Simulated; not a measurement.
# Sm2Fe2S6, a composed functional: a self-consistent calculation at fixed positions

Program: an electronic-structure code (development build), plane waves with its own PAW datasets. The cell is a known structure type with other elements put in, at an estimated volume. It was generated, and needn't be a real material.

## Input

Lengths are in Å, energies in eV and positions fractional. Keys for the starting density, mixing and convergence are left out.

```yaml
crystal:
  lattice:
    - [3.891015, 0.0, 0.0]
    - [1.945507, -6.02236, 0.0]
    - [0.0, 0.0, -8.994489]
  atoms:
    - { symbol: Sm, position: [0.75579, 0.48842, 0.75] }
    - { symbol: Sm, position: [0.24421, 0.51158, 0.25] }
    - { symbol: Fe, position: [0.0, 0.0, 0.0] }
    - { symbol: Fe, position: [0.0, 0.0, 0.5] }
    - { symbol: S, position: [0.35775, 0.2845, 0.94392] }
    - { symbol: S, position: [0.64225, 0.7155, 0.44392] }
    - { symbol: S, position: [0.64225, 0.7155, 0.05608] }
    - { symbol: S, position: [0.35775, 0.2845, 0.55608] }
    - { symbol: S, position: [0.08329, 0.83342, 0.75] }
    - { symbol: S, position: [0.91671, 0.16658, 0.25] }
kpoints:
  mp_grid: { grid: [5, 3, 2], shift: [0.0, 0.5, 0.5] }
magnetization:
  spin_polarized: false
scf:
  occupations: { method: gaussian, width: 0.0158 }
hamiltonian:
  pseudopotentials: { kind: paw }
  xc: { exchange: r2scan, correlation: pbe }
basis:
  ecutwfc: 500
```

## Result

- Free energy: -30919.6135 eV per cell, -3091.9614 eV per atom (its zero depends on the PAW datasets)
- Energy extrapolated to zero smearing: -30919.6113 eV per cell
- Valence electrons: 100
- k-points at the start of the run: 15 (the crystal's symmetry wasn't imposed)
- Spin: not polarised

Electrons near each atom are the smooth valence density's integral over a sphere (radii in Å: Sm 1.40, Fe 1.40, S 1.32). The spheres may overlap, only waves up to 11 Å⁻¹ are summed, and the values aren't ionic charges.

| Atom | Electrons |
|---|---|
| Sm 1 | 13.56 |
| Sm 2 | 13.56 |
| Fe 3 | 15.14 |
| Fe 4 | 15.14 |
| S 5 | 5.27 |
| S 6 | 5.27 |
| S 7 | 5.27 |
| S 8 | 5.27 |
| S 9 | 5.31 |
| S 10 | 5.31 |

Long-wave Fourier components of the smooth valence density, as its integral over the cell times exp(-iG·r), in electrons:

| h k l | d, Å | Re | Im |
|---|---|---|---|
| 0 1 0 | 6.022 | 3.33 | 0.00 |
| 0 0 2 | 4.497 | 8.08 | 0.00 |
| 1 0 0 | 3.703 | 23.0 | 0.00 |
| 1 1 0 | 3.703 | 23.0 | 0.00 |
| 0 1 2 | 3.603 | 39.1 | 0.00 |
| 0 1 -2 | 3.603 | 39.1 | 0.00 |
| 1 0 1 | 3.424 | -12.5 | 0.00 |
| 1 0 -1 | 3.424 | 12.5 | 0.00 |
| 1 1 1 | 3.424 | 12.5 | 0.00 |
| 1 1 -1 | 3.424 | -12.5 | 0.00 |
| 0 2 0 | 3.011 | 27.7 | 0.00 |
| 1 0 2 | 2.858 | 12.8 | 0.00 |
| 1 0 -2 | 2.858 | 12.8 | 0.00 |
| 1 1 2 | 2.858 | 12.8 | 0.00 |

This state isn't known to be the ground state.
